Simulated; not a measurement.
# RuH4, r2SCAN: a self-consistent calculation at fixed positions

Program: an electronic-structure code (development build), plane waves with its own PAW datasets. The system is an isolated atom, molecule or cluster in a periodic box.

## Input

Lengths are in Å, energies in eV and positions fractional. Keys for the starting density, mixing and convergence are left out.

```yaml
crystal:
  lattice:
    - [10.861323, 0.0, 0.0]
    - [0.0, 10.861323, 0.0]
    - [0.0, 0.0, 10.861323]
  atoms:
    - { symbol: Ru, position: [0.5, 0.5, 0.5] }
    - { symbol: H, position: [0.663541138, 0.5, 0.5] }
    - { symbol: H, position: [0.5, 0.663541138, 0.5] }
    - { symbol: H, position: [0.336458862, 0.5, 0.5] }
    - { symbol: H, position: [0.5, 0.336458862, 0.5] }
kpoints:
  mp_grid: { grid: [1, 1, 1], shift: [0.0, 0.0, 0.0] }
magnetization:
  spin_polarized: false
scf:
  occupations: { method: gaussian, width: 0.0124 }
  lower_state_search: "off"
hamiltonian:
  pseudopotentials: { kind: paw }
  xc: r2scan
basis:
  ecutwfc: 500
```

## Result

- Free energy: -5944.3502 eV per cell, -1188.8700 eV per atom (its zero depends on the PAW datasets)
- Energy extrapolated to zero smearing: -5944.3416 eV per cell
- Valence electrons: 20
- k-points at the start of the run: 1
- Spin: not polarised

Electrons near each atom are the smooth valence density's integral over a sphere (radii in Å: Ru 1.40, H 0.66). The spheres may overlap, only waves up to 11 Å⁻¹ are summed, and the values aren't ionic charges.

| Atom | Electrons |
|---|---|
| Ru 1 | 14.74 |
| H 2 | 0.60 |
| H 3 | 0.60 |
| H 4 | 0.60 |
| H 5 | 0.60 |

Long-wave Fourier components of the smooth valence density, as its integral over the cell times exp(-iG·r), in electrons:

| h k l | d, Å | Re | Im |
|---|---|---|---|
| 0 0 1 | 10.861 | -19.2 | 0.00 |
| 0 1 0 | 10.861 | -18.1 | 0.00 |
| 1 0 0 | 10.861 | -18.1 | 0.00 |
| 0 1 1 | 7.680 | 17.4 | 0.00 |
| 0 1 -1 | 7.680 | 17.4 | 0.00 |
| 1 0 1 | 7.680 | 17.4 | 0.00 |
| 1 0 -1 | 7.680 | 17.4 | 0.00 |
| 1 1 0 | 7.680 | 16.4 | 0.00 |
| 1 -1 0 | 7.680 | 16.4 | 0.00 |
| 1 1 1 | 6.271 | -15.8 | 0.00 |
| 1 1 -1 | 6.271 | -15.8 | 0.00 |
| 1 -1 1 | 6.271 | -15.8 | 0.00 |
| 1 -1 -1 | 6.271 | -15.8 | 0.00 |
| 0 0 2 | 5.431 | 17.2 | 0.00 |

This state isn't known to be the ground state.
